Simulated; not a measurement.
# AlNi4S2, PBE: a self-consistent calculation at fixed positions

Program: an electronic-structure code (development build), plane waves with its own PAW datasets. The cell is a stack of two films. It was generated, and needn't be a real material.

## Input

Lengths are in Å, energies in eV and positions fractional. Keys for the starting density, mixing and convergence are left out.

```yaml
crystal:
  lattice:
    - [3.357691, 0.015855, -0.000845]
    - [0.033889, 3.410469, 0.000864]
    - [-0.0019, 0.001952, 7.471935]
  atoms:
    - { symbol: Al, position: [0.547103, 0.075682, 0.195892] }
    - { symbol: Ni, position: [0.027262, 0.646009, 0.073455] }
    - { symbol: Ni, position: [0.285591, 0.968226, 0.460587] }
    - { symbol: Ni, position: [0.74066, 0.226712, 0.613603] }
    - { symbol: Ni, position: [0.037254, 0.678321, 0.792623] }
    - { symbol: S, position: [0.799363, 0.71668, 0.446575] }
    - { symbol: S, position: [0.319762, 0.183418, 0.801568] }
kpoints:
  mp_grid: { grid: [5, 5, 3], shift: [0.5, 0.5, 0.5] }
magnetization:
  spin_polarized: false
scf:
  occupations: { method: fermi_dirac }
  lower_state_search: "off"
hamiltonian:
  pseudopotentials: { kind: paw }
  xc: pbe
basis:
  ecutwfc: 420
```

## Result

- Free energy: -25697.0899 eV per cell, -3671.0128 eV per atom (its zero depends on the PAW datasets)
- Energy extrapolated to zero smearing: -25697.0189 eV per cell
- Valence electrons: 87
- k-points at the start of the run: 38
- Spin: not polarised

Electrons near each atom are the smooth valence density's integral over a sphere (radii in Å: Al 1.40, Ni 1.38, S 1.32). The spheres may overlap, only waves up to 11 Å⁻¹ are summed, and the values aren't ionic charges.

| Atom | Electrons |
|---|---|
| Al 1 | 2.37 |
| Ni 2 | 17.74 |
| Ni 3 | 19.26 |
| Ni 4 | 19.08 |
| Ni 5 | 18.83 |
| S 6 | 6.68 |
| S 7 | 6.32 |

Long-wave Fourier components of the smooth valence density, as its integral over the cell times exp(-iG·r), in electrons:

| h k l | d, Å | Re | Im |
|---|---|---|---|
| 0 0 1 | 7.472 | -12.1 | 16.9 |
| 0 0 2 | 3.736 | 10.6 | -8.26 |
| 0 1 0 | 3.410 | 2.54 | 12.9 |
| 1 0 0 | 3.357 | 22.9 | -5.13 |
| 0 1 1 | 3.103 | -17.1 | 14.1 |
| 0 1 -1 | 3.102 | -28.3 | 20.8 |
| 1 0 -1 | 3.063 | 24.9 | -9.61 |
| 1 0 1 | 3.062 | 11.0 | 2.78 |
| 0 1 2 | 2.519 | -1.26 | 6.93 |
| 0 1 -2 | 2.518 | 21.4 | -7.83 |
| 1 0 -2 | 2.498 | -22.1 | -0.75 |
| 1 0 2 | 2.497 | 13.3 | -9.15 |
| 0 0 3 | 2.491 | -11.5 | -21.1 |
| 1 1 0 | 2.410 | 0.11 | 13.0 |

This state isn't known to be the ground state.
